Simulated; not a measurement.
# TlNCa3, r2SCAN: a self-consistent calculation at fixed positions

Program: an electronic-structure code (development build), plane waves with its own PAW datasets. The cell is a known structure type with other elements put in, at an estimated volume. It was generated, and needn't be a real material.

## Input

Lengths are in Å, energies in eV and positions fractional. Keys for the starting density, mixing and convergence are left out.

```yaml
crystal:
  lattice:
    - [4.816478, 0.0, 0.0]
    - [0.0, 4.816478, 0.0]
    - [0.0, 0.0, 4.816478]
  atoms:
    - { symbol: Tl, position: [0.5, 0.5, 0.5] }
    - { symbol: "N", position: [0.0, 0.0, 0.0] }
    - { symbol: Ca, position: [0.0, 0.5, 0.5] }
    - { symbol: Ca, position: [0.5, 0.0, 0.5] }
    - { symbol: Ca, position: [0.5, 0.5, 0.0] }
kpoints:
  mp_grid: { grid: [4, 4, 4], shift: [0.0, 0.0, 0.0] }
magnetization:
  spin_polarized: false
scf:
  occupations: { method: tetrahedron }
  lower_state_search: "off"
hamiltonian:
  pseudopotentials: { kind: paw }
  xc: r2scan
basis:
  ecutwfc: 500
```

## Result

- Free energy: -17297.6028 eV per cell, -3459.5206 eV per atom (its zero depends on the PAW datasets)
- Valence electrons: 48
- k-points at the start of the run: 10
- Spin: not polarised

Electrons near each atom are the smooth valence density's integral over a sphere (radii in Å: Tl 1.40, N 1.02, Ca 1.40). The spheres may overlap, only waves up to 11 Å⁻¹ are summed, and the values aren't ionic charges.

| Atom | Electrons |
|---|---|
| Tl 1 | 12.37 |
| N 2 | 4.30 |
| Ca 3 | 8.94 |
| Ca 4 | 8.94 |
| Ca 5 | 8.94 |

Long-wave Fourier components of the smooth valence density, as its integral over the cell times exp(-iG·r), in electrons:

| h k l | d, Å | Re | Im |
|---|---|---|---|
| 0 0 1 | 4.816 | -13.2 | 0.00 |
| 0 1 0 | 4.816 | -13.2 | 0.00 |
| 1 0 0 | 4.816 | -13.2 | 0.00 |
| 0 1 1 | 3.406 | 5.63 | 0.00 |
| 0 1 -1 | 3.406 | 5.63 | 0.00 |
| 1 0 1 | 3.406 | 5.63 | 0.00 |
| 1 0 -1 | 3.406 | 5.63 | 0.00 |
| 1 1 0 | 3.406 | 5.63 | 0.00 |
| 1 -1 0 | 3.406 | 5.63 | 0.00 |
| 1 1 1 | 2.781 | 12.7 | 0.00 |
| 1 1 -1 | 2.781 | 12.7 | 0.00 |
| 1 -1 1 | 2.781 | 12.7 | 0.00 |
| 1 -1 -1 | 2.781 | 12.7 | 0.00 |
| 0 0 2 | 2.408 | 21.3 | 0.00 |

This state isn't known to be the ground state.
